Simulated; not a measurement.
# Re2Ga2Ge2, r2SCAN: a self-consistent calculation at fixed positions

Program: an electronic-structure code (development build), plane waves with its own PAW datasets. The cell is a known structure type with other elements put in, at an estimated volume. It was generated, and needn't be a real material.

## Input

Lengths are in Å, energies in eV and positions fractional. Keys for the starting density, mixing and convergence are left out.

```yaml
crystal:
  lattice:
    - [3.272423, 0.0, 0.0]
    - [0.0, 3.272423, 0.0]
    - [0.0, 0.0, 8.251234]
  atoms:
    - { symbol: Re, position: [0.75, 0.75, 0.73063] }
    - { symbol: Re, position: [0.25, 0.25, 0.26937] }
    - { symbol: Ga, position: [0.25, 0.25, 0.9146] }
    - { symbol: Ga, position: [0.75, 0.75, 0.0854] }
    - { symbol: Ge, position: [0.75, 0.75, 0.4152] }
    - { symbol: Ge, position: [0.25, 0.25, 0.5848] }
kpoints:
  mp_grid: { grid: [6, 6, 2], shift: [0.5, 0.5, 0.0] }
magnetization:
  spin_polarized: false
scf:
  occupations: { method: fermi_dirac, width: 0.069 }
  lower_state_search: "off"
hamiltonian:
  pseudopotentials: { kind: paw }
  xc: r2scan
basis:
  ecutwfc: 500
```

## Result

- Free energy: -37948.0380 eV per cell, -6324.6730 eV per atom (its zero depends on the PAW datasets)
- Energy extrapolated to zero smearing: -37948.0377 eV per cell
- Valence electrons: 84
- k-points at the start of the run: 12
- Spin: not polarised

Electrons near each atom are the smooth valence density's integral over a sphere (radii in Å: Re 1.40, Ga 1.40, Ge 1.40). The spheres may overlap, only waves up to 11 Å⁻¹ are summed, and the values aren't ionic charges.

| Atom | Electrons |
|---|---|
| Re 1 | 13.80 |
| Re 2 | 13.80 |
| Ga 3 | 12.32 |
| Ga 4 | 12.32 |
| Ge 5 | 13.55 |
| Ge 6 | 13.55 |

Long-wave Fourier components of the smooth valence density, as its integral over the cell times exp(-iG·r), in electrons:

| h k l | d, Å | Re | Im |
|---|---|---|---|
| 0 0 1 | 8.251 | -4.97 | 0.00 |
| 0 1 1 | 3.042 | 2.58 | 0.00 |
| 0 1 -1 | 3.042 | -2.58 | 0.00 |
| 1 0 1 | 3.042 | 2.58 | 0.00 |
| 1 0 -1 | 3.042 | -2.58 | 0.00 |
| 0 0 3 | 2.750 | 5.22 | 0.00 |
| 0 1 2 | 2.564 | 2.51 | 0.00 |
| 0 1 -2 | 2.564 | -2.51 | 0.00 |
| 1 0 2 | 2.564 | 2.51 | 0.00 |
| 1 0 -2 | 2.564 | -2.51 | 0.00 |
| 1 1 0 | 2.314 | -43.5 | 0.00 |
| 1 -1 0 | 2.314 | 43.5 | 0.00 |
| 1 1 1 | 2.228 | 2.13 | 0.00 |
| 1 1 -1 | 2.228 | 2.13 | 0.00 |

This state isn't known to be the ground state.
